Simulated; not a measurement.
# Ca2Ir2O6, r2SCAN: a self-consistent calculation at fixed positions

Program: an electronic-structure code (development build), plane waves with its own PAW datasets. The cell is strained, with displaced atoms. It was generated, and needn't be a real material.

## Input

Lengths are in Å, energies in eV and positions fractional. Keys for the starting density, mixing and convergence are left out.

```yaml
crystal:
  lattice:
    - [3.104965, -0.000196, -0.000505]
    - [1.552791, -4.888863, 0.001728]
    - [0.001176, 0.002926, -7.22439]
  atoms:
    - { symbol: Ca, position: [0.234626, 0.497037, 0.009739] }
    - { symbol: Ca, position: [0.744339, 0.500531, 0.514526] }
    - { symbol: Ir, position: [0.992013, 0.003833, 0.76172] }
    - { symbol: Ir, position: [0.983072, 0.009431, 0.258495] }
    - { symbol: O, position: [0.915602, 0.167371, 0.011725] }
    - { symbol: O, position: [0.072577, 0.851906, 0.512273] }
    - { symbol: O, position: [0.6357, 0.727274, 0.803084] }
    - { symbol: O, position: [0.377502, 0.250725, 0.312314] }
    - { symbol: O, position: [0.624822, 0.750855, 0.198791] }
    - { symbol: O, position: [0.370349, 0.240547, 0.702122] }
kpoints:
  mp_grid: { grid: [6, 4, 3], shift: [0.0, 0.0, 0.0] }
magnetization:
  spin_polarized: false
scf:
  occupations: { method: fermi_dirac }
  lower_state_search: "off"
hamiltonian:
  pseudopotentials: { kind: paw }
  xc: r2scan
basis:
  ecutwfc: 500
```

## Result

- Free energy: -30955.3388 eV per cell, -3095.5339 eV per atom (its zero depends on the PAW datasets)
- Energy extrapolated to zero smearing: -30955.2437 eV per cell
- Valence electrons: 90
- k-points at the start of the run: 38
- Spin: not polarised

Electrons near each atom are the smooth valence density's integral over a sphere (radii in Å: Ca 1.40, Ir 1.40, O 0.95). The spheres may overlap, only waves up to 11 Å⁻¹ are summed, and the values aren't ionic charges.

| Atom | Electrons |
|---|---|
| Ca 1 | 8.71 |
| Ca 2 | 8.66 |
| Ir 3 | 16.55 |
| Ir 4 | 16.58 |
| O 5 | 5.84 |
| O 6 | 5.81 |
| O 7 | 5.74 |
| O 8 | 5.79 |
| O 9 | 5.74 |
| O 10 | 5.79 |

Long-wave Fourier components of the smooth valence density, as its integral over the cell times exp(-iG·r), in electrons:

| h k l | d, Å | Re | Im |
|---|---|---|---|
| 0 0 1 | 7.224 | 0.14 | 0.42 |
| 0 1 0 | 4.889 | 17.0 | -1.60 |
| 0 1 -1 | 4.050 | 0.26 | -1.31 |
| 0 1 1 | 4.047 | -1.50 | -2.44 |
| 0 0 2 | 3.612 | -15.4 | 0.22 |
| 1 1 0 | 2.959 | 14.1 | 0.02 |
| 1 0 0 | 2.959 | 15.1 | 2.02 |
| 0 1 -2 | 2.906 | -25.2 | -2.57 |
| 0 1 2 | 2.904 | -23.9 | 2.99 |
| 1 0 1 | 2.739 | 0.93 | -2.11 |
| 1 1 1 | 2.739 | 0.67 | 2.28 |
| 1 1 -1 | 2.739 | -1.57 | 2.44 |
| 1 0 -1 | 2.738 | 0.85 | -2.61 |
| 0 2 0 | 2.444 | 6.49 | -2.25 |

This state isn't known to be the ground state.
